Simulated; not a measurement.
# Mn2O2, r2SCAN: a self-consistent calculation at fixed positions

Program: an electronic-structure code (development build), plane waves with its own PAW datasets. The cell is a known structure type with other elements put in, at an estimated volume. It was generated, and needn't be a real material.

## Input

Lengths are in Å, energies in eV and positions fractional. Keys for the starting density, mixing and convergence are left out.

```yaml
crystal:
  lattice:
    - [4.49083944, 2.24541972, 2.24541972]
    - [2.24541972, 4.49083944, 2.24541972]
    - [2.24541972, 2.24541972, 4.49083944]
  atoms:
    - { symbol: Mn, position: [0.0, 0.0, 0.0], spin: 5.0 }
    - { symbol: Mn, position: [0.5, 0.5, 0.5], spin: -5.0 }
    - { symbol: O, position: [0.25, 0.25, 0.25] }
    - { symbol: O, position: [0.75, 0.75, 0.75] }
kpoints:
  mp_grid: { grid: [7, 7, 7], shift: [0.0, 0.0, 0.0] }
magnetization:
  spin_polarized: true
scf:
  occupations: { method: gaussian, width: 0.0503 }
hamiltonian:
  pseudopotentials: { kind: paw }
  xc: r2scan
basis:
  ecutwfc: 500
```

## Result

- Free energy: -8947.3953 eV per cell, -2236.8488 eV per atom (its zero depends on the PAW datasets)
- Energy extrapolated to zero smearing: -8947.3953 eV per cell
- Valence electrons: 42
- k-points at the start of the run: 44
- Spin: collinear
- Total spin moment of the cell: about 0.0 μB

Electrons near each atom are the smooth valence density's integral over a sphere (radii in Å: Mn 1.40, O 0.95). The spheres may overlap, only waves up to 11 Å⁻¹ are summed, and the values aren't ionic charges. The spin moments are the program's own, from other spheres that don't overlap.

| Atom | Electrons | Spin moment, μB |
|---|---|---|
| Mn 1 | 14.08 | 4.23 |
| Mn 2 | 14.08 | -4.23 |
| O 3 | 5.69 | 0.00 |
| O 4 | 5.69 | 0.00 |

Long-wave Fourier components of the smooth valence density, as its integral over the cell times exp(-iG·r), in electrons:

| h k l | d, Å | Re | Im |
|---|---|---|---|
| 0 1 1 | 2.593 | 10.8 | 0.00 |
| 1 0 1 | 2.593 | 10.8 | 0.00 |
| 1 1 0 | 2.593 | 10.8 | 0.00 |
| 2 2 2 | 2.593 | 10.8 | 0.00 |
| 1 2 1 | 2.245 | 24.0 | 0.00 |
| 2 1 1 | 2.245 | 24.0 | 0.00 |
| 1 1 2 | 2.245 | 24.0 | 0.00 |
| 3 3 2 | 1.588 | 15.6 | 0.00 |
| 1 -1 0 | 1.588 | 15.6 | 0.00 |
| 0 1 -1 | 1.588 | 15.6 | 0.00 |
| 1 0 -1 | 1.588 | 15.6 | 0.00 |
| 3 2 3 | 1.588 | 15.6 | 0.00 |
| 2 3 3 | 1.588 | 15.6 | 0.00 |
| 0 2 0 | 1.354 | 6.25 | 0.00 |

This state isn't known to be the ground state.
